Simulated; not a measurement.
# Mo2Rb4O8F, PBE: a self-consistent calculation at fixed positions

Program: an electronic-structure code (development build), plane waves with its own PAW datasets. The cell is a crystal's, with a point defect. It was generated, and needn't be a real material.

## Input

Lengths are in Å, energies in eV and positions fractional. Keys for the starting density, mixing and convergence are left out.

```yaml
crystal:
  lattice:
    - [-0.071106, 6.420084, -0.077062]
    - [6.601942, -3.282939, 0.112448]
    - [3.394349, 0.048541, -6.82769]
  atoms:
    - { symbol: Mo, position: [0.174986, 0.336195, 0.790723] }
    - { symbol: Mo, position: [0.833812, 0.642485, 0.229291] }
    - { symbol: Rb, position: [0.503283, 0.032462, 0.754916] }
    - { symbol: Rb, position: [0.464368, 0.955916, 0.243367] }
    - { symbol: O, position: [0.347858, 0.662989, 0.630554] }
    - { symbol: O, position: [0.661944, 0.312837, 0.381438] }
    - { symbol: O, position: [0.08796, 0.162971, 0.640707] }
    - { symbol: O, position: [0.9111, 0.824652, 0.338875] }
    - { symbol: Rb, position: [0.839056, 0.689165, 0.742889] }
    - { symbol: Rb, position: [0.149407, 0.296068, 0.269156] }
    - { symbol: O, position: [0.383576, 0.277659, 0.924758] }
    - { symbol: O, position: [0.081025, 0.699502, 0.091998] }
    - { symbol: O, position: [0.604436, 0.722475, 0.058257] }
    - { symbol: O, position: [0.889683, 0.279346, 0.918799] }
    - { symbol: F, position: [0.862632, 0.973946, 0.041909] }
kpoints:
  mp_grid: { grid: [3, 3, 3], shift: [0.0, 0.5, 0.0] }
magnetization:
  spin_polarized: false
scf:
  occupations: { method: fermi_dirac }
  lower_state_search: "off"
hamiltonian:
  pseudopotentials: { kind: paw }
  xc: pbe
basis:
  ecutwfc: 420
```

## Result

- Free energy: -28332.5022 eV per cell, -1888.8335 eV per atom (its zero depends on the PAW datasets)
- Energy extrapolated to zero smearing: -28332.4333 eV per cell
- Valence electrons: 119
- k-points at the start of the run: 14
- Spin: not polarised

Electrons near each atom are the smooth valence density's integral over a sphere (radii in Å: Mo 1.40, Rb 1.40, O 0.95, F 0.96). The spheres may overlap, only waves up to 11 Å⁻¹ are summed, and the values aren't ionic charges.

| Atom | Electrons |
|---|---|
| Mo 1 | 13.43 |
| Mo 2 | 13.99 |
| Rb 3 | 7.49 |
| Rb 4 | 7.48 |
| O 5 | 5.56 |
| O 6 | 5.57 |
| O 7 | 5.58 |
| O 8 | 5.73 |
| Rb 9 | 7.48 |
| Rb 10 | 7.49 |
| O 11 | 5.67 |
| O 12 | 5.80 |
| O 13 | 5.47 |
| O 14 | 5.62 |
| F 15 | 6.67 |

Long-wave Fourier components of the smooth valence density, as its integral over the cell times exp(-iG·r), in electrons:

| h k l | d, Å | Re | Im |
|---|---|---|---|
| 0 0 1 | 6.864 | 15.8 | -1.76 |
| 0 1 1 | 5.935 | 20.8 | 0.06 |
| 0 1 0 | 5.911 | -1.87 | -0.02 |
| 1 -1 0 | 5.714 | 14.0 | 2.69 |
| 1 0 0 | 5.569 | 13.0 | 4.28 |
| 1 0 1 | 4.901 | 21.9 | 0.66 |
| 1 -1 -1 | 4.866 | 21.9 | 3.24 |
| 1 -1 1 | 4.033 | -12.4 | 5.73 |
| 1 0 -1 | 3.913 | -13.5 | 7.65 |
| 0 1 2 | 3.764 | 28.6 | -4.73 |
| 0 1 -1 | 3.745 | -16.1 | 2.01 |
| 1 -2 -1 | 3.618 | -6.95 | 4.46 |
| 1 1 1 | 3.557 | -4.85 | 4.53 |
| 0 0 2 | 3.432 | -22.1 | -0.34 |

This state isn't known to be the ground state.
